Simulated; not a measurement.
# Co2Cl2O2, a composed functional: a self-consistent calculation at fixed positions

Program: an electronic-structure code (development build), plane waves with its own PAW datasets. The cell is a known structure type with other elements put in, at an estimated volume. It was generated, and needn't be a real material.

## Input

Lengths are in Å, energies in eV and positions fractional. Keys for the starting density, mixing and convergence are left out.

```yaml
crystal:
  lattice:
    - [3.73331151, 0.0, 0.0]
    - [0.0, 3.25924061, 0.0]
    - [0.0, 0.0, 7.81229999]
  atoms:
    - { symbol: Co, position: [0.0, 0.5, 0.1148], spin: 3.0 }
    - { symbol: Co, position: [0.5, 0.0, 0.8852], spin: 3.0 }
    - { symbol: Cl, position: [0.0, 0.0, 0.3279], spin: 0.0 }
    - { symbol: Cl, position: [0.5, 0.5, 0.6721], spin: 0.0 }
    - { symbol: O, position: [0.0, 0.0, 0.9542], spin: 0.0 }
    - { symbol: O, position: [0.5, 0.5, 0.0458], spin: 0.0 }
kpoints:
  mp_grid: { grid: [5, 6, 3], shift: [0, 0, 0] }
magnetization:
  spin_polarized: true
scf:
  occupations: { method: fermi_dirac, width: 0.0588 }
hamiltonian:
  pseudopotentials: { kind: paw }
  xc:
    exchange: pbe
    correlation: pbe
    exx: { coeff: 0.397, omega: 0.299 }
basis:
  ecutwfc: 420
```

## Result

- Free energy: -13544.2494 eV per cell, -2257.3749 eV per atom (its zero depends on the PAW datasets)
- Energy extrapolated to zero smearing: -13544.2494 eV per cell
- Valence electrons: 60
- k-points at the start of the run: 24
- Spin: collinear
- Total spin moment of the cell: about 8.0 μB

Electrons near each atom are the smooth valence density's integral over a sphere (radii in Å: Co 1.39, Cl 1.28, O 0.95). The spheres may overlap, only waves up to 11 Å⁻¹ are summed, and the values aren't ionic charges. The spin moments are the program's own, from other spheres that don't overlap.

| Atom | Electrons | Spin moment, μB |
|---|---|---|
| Co 1 | 16.67 | 3.17 |
| Co 2 | 16.67 | 3.17 |
| Cl 3 | 6.28 | 0.19 |
| Cl 4 | 6.28 | 0.19 |
| O 5 | 5.81 | 0.44 |
| O 6 | 5.81 | 0.44 |

Long-wave Fourier components of the smooth valence density, as its integral over the cell times exp(-iG·r), in electrons:

| h k l | d, Å | Re | Im |
|---|---|---|---|
| 0 0 1 | 7.812 | 29.0 | 0.00 |
| 0 0 2 | 3.906 | 6.78 | 0.00 |
| 1 0 1 | 3.369 | 0.00 | -21.5 |
| 1 0 -1 | 3.369 | 0.00 | 21.5 |
| 0 1 1 | 3.008 | 0.00 | 12.4 |
| 0 1 -1 | 3.008 | 0.00 | -12.4 |
| 1 0 2 | 2.699 | 0.00 | -13.6 |
| 1 0 -2 | 2.699 | 0.00 | 13.6 |
| 0 0 3 | 2.604 | -1.81 | 0.00 |
| 0 1 2 | 2.502 | 0.00 | 30.4 |
| 0 1 -2 | 2.502 | 0.00 | -30.4 |
| 1 1 0 | 2.455 | -9.25 | 0.00 |
| 1 -1 0 | 2.455 | -9.25 | 0.00 |
| 1 1 1 | 2.342 | -10.9 | 0.00 |

This state isn't known to be the ground state.
